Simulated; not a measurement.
# B2O6Li2Cd2, a composed functional: a self-consistent calculation at fixed positions

Program: an electronic-structure code (development build), plane waves with its own PAW datasets. The cell is a known structure type with other elements put in, at an estimated volume, with no exact symmetry. It was generated, and needn't be a real material.

## Input

Lengths are in Å, energies in eV and positions fractional. Keys for the starting density, mixing and convergence are left out.

```yaml
crystal:
  lattice:
    - [2.02103314, 4.16307267, 2.70372403]
    - [6.29194334, -0.04785768, 0.01863581]
    - [-0.05099263, 0.12929683, -5.38722556]
  atoms:
    - { symbol: B, position: [0.190543, 0.739672, 0.931269] }
    - { symbol: B, position: [0.807251, 0.263643, 0.073871] }
    - { symbol: O, position: [0.367172, 0.817645, 0.849949] }
    - { symbol: O, position: [0.626238, 0.181894, 0.135088] }
    - { symbol: O, position: [0.269482, 0.701968, 0.22813] }
    - { symbol: O, position: [0.73073, 0.301642, 0.782563] }
    - { symbol: Li, position: [0.427168, 0.333964, 0.365652] }
    - { symbol: Li, position: [0.57284, 0.664493, 0.63991] }
    - { symbol: Cd, position: [0.16071, 0.231865, 0.738116] }
    - { symbol: Cd, position: [0.848552, 0.765098, 0.260352] }
    - { symbol: O, position: [0.050298, 0.3199, 0.289887] }
    - { symbol: O, position: [0.958588, 0.683398, 0.714635] }
kpoints:
  mp_grid: { grid: [4, 3, 4], shift: [0.0, 0.5, 0.5] }
magnetization:
  spin_polarized: false
scf:
  occupations: { method: fermi_dirac }
  lower_state_search: "off"
hamiltonian:
  pseudopotentials: { kind: paw }
  xc: { exchange: r2scan, correlation: pbesol }
basis:
  ecutwfc: 500
```

## Result

- Free energy: -20708.9476 eV per cell, -1725.7456 eV per atom (its zero depends on the PAW datasets)
- Energy extrapolated to zero smearing: -20708.9476 eV per cell
- Valence electrons: 88
- k-points at the start of the run: 24
- Spin: not polarised

Electrons near each atom are the smooth valence density's integral over a sphere (radii in Å: B 1.15, O 0.95, Li 1.40, Cd 1.40). The spheres may overlap, only waves up to 11 Å⁻¹ are summed, and the values aren't ionic charges.

| Atom | Electrons |
|---|---|
| B 1 | 4.75 |
| B 2 | 4.81 |
| O 3 | 5.83 |
| O 4 | 5.86 |
| O 5 | 5.84 |
| O 6 | 5.86 |
| Li 7 | 3.46 |
| Li 8 | 3.50 |
| Cd 9 | 18.58 |
| Cd 10 | 18.57 |
| O 11 | 5.85 |
| O 12 | 5.87 |

Long-wave Fourier components of the smooth valence density, as its integral over the cell times exp(-iG·r), in electrons:

| h k l | d, Å | Re | Im |
|---|---|---|---|
| 0 1 0 | 5.709 | -2.72 | 0.13 |
| 0 0 1 | 4.596 | 4.17 | 0.31 |
| 1 0 -1 | 4.501 | -24.3 | 1.65 |
| 1 1 0 | 4.404 | -13.7 | 0.71 |
| 1 0 0 | 4.242 | 16.7 | -0.94 |
| 1 1 -1 | 4.039 | -14.6 | 0.30 |
| 0 1 1 | 4.015 | 24.1 | 0.05 |
| 0 1 -1 | 3.261 | -14.4 | -0.63 |
| 1 -1 -1 | 3.182 | -9.12 | -0.69 |
| 1 2 0 | 3.030 | -16.4 | 0.73 |
| 1 -1 0 | 2.875 | 6.42 | -1.17 |
| 0 2 0 | 2.855 | -48.1 | -0.20 |
| 1 2 -1 | 2.725 | 8.59 | -0.26 |
| 1 1 1 | 2.707 | 27.2 | 0.38 |

This state isn't known to be the ground state.
